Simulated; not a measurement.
# Sc4N4Rh2, revPBE0: a self-consistent calculation at fixed positions

Program: an electronic-structure code (development build), plane waves with its own PAW datasets. The cell is a known structure type with other elements put in, at an estimated volume. It was generated, and needn't be a real material.

## Input

Lengths are in Å, energies in eV and positions fractional. Keys for the starting density, mixing and convergence are left out.

```yaml
crystal:
  lattice:
    - [6.50503, 0.0, 0.0]
    - [0.0, 6.50503, 0.0]
    - [0.0, 0.0, 3.559467]
  atoms:
    - { symbol: Sc, position: [0.17314, 0.67314, 0.5] }
    - { symbol: Sc, position: [0.32686, 0.17314, 0.5] }
    - { symbol: Sc, position: [0.82686, 0.32686, 0.5] }
    - { symbol: Sc, position: [0.67314, 0.82686, 0.5] }
    - { symbol: "N", position: [0.37478, 0.87478, 0.0] }
    - { symbol: "N", position: [0.12522, 0.37478, 0.0] }
    - { symbol: "N", position: [0.62522, 0.12522, 0.0] }
    - { symbol: "N", position: [0.87478, 0.62522, 0.0] }
    - { symbol: Rh, position: [0.0, 0.0, 0.0] }
    - { symbol: Rh, position: [0.5, 0.5, 0.0] }
kpoints:
  mp_grid: { grid: [2, 2, 3], shift: [0, 0, 0] }
magnetization:
  spin_polarized: false
scf:
  occupations: { method: fermi_dirac, width: 0.1418 }
hamiltonian:
  pseudopotentials: { kind: paw }
  xc: revpbe0
basis:
  ecutwfc: 420
```

## Result

The hybrid ran on the mesh above. Its free energy and density were then corrected to a 3×3×5 mesh, by adding the change that a revPBE run showed between the two meshes.

- Free energy: -22912.2220 eV per cell, -2291.2222 eV per atom (its zero depends on the PAW datasets)
- Valence electrons: 98
- k-points at the start of the run: 6
- Spin: not polarised

Electrons near each atom are the smooth valence density's integral over a sphere (radii in Å: Sc 1.40, N 1.02, Rh 1.40). The spheres may overlap, only waves up to 11 Å⁻¹ are summed, and the values aren't ionic charges.

| Atom | Electrons |
|---|---|
| Sc 1 | 9.25 |
| Sc 2 | 9.25 |
| Sc 3 | 9.25 |
| Sc 4 | 9.25 |
| N 5 | 4.55 |
| N 6 | 4.55 |
| N 7 | 4.55 |
| N 8 | 4.55 |
| Rh 9 | 16.07 |
| Rh 10 | 16.07 |

Long-wave Fourier components of the smooth valence density, as its integral over the cell times exp(-iG·r), in electrons:

| h k l | d, Å | Re | Im |
|---|---|---|---|
| 1 1 0 | 4.600 | 12.1 | 0.00 |
| 1 -1 0 | 4.600 | 12.1 | 0.00 |
| 0 0 1 | 3.559 | 11.3 | 0.00 |
| 0 2 0 | 3.252 | 7.85 | 0.00 |
| 2 0 0 | 3.252 | 7.85 | 0.00 |
| 1 2 0 | 2.909 | -8.20 | 0.00 |
| 1 -2 0 | 2.909 | 8.20 | 0.00 |
| 2 1 0 | 2.909 | 8.20 | 0.00 |
| 2 -1 0 | 2.909 | -8.20 | 0.00 |
| 1 1 1 | 2.815 | 18.7 | 0.00 |
| 1 1 -1 | 2.815 | 18.7 | 0.00 |
| 1 -1 1 | 2.815 | 18.7 | 0.00 |
| 1 -1 -1 | 2.815 | 18.7 | 0.00 |
| 0 2 1 | 2.401 | 28.4 | 0.00 |

This state isn't known to be the ground state.
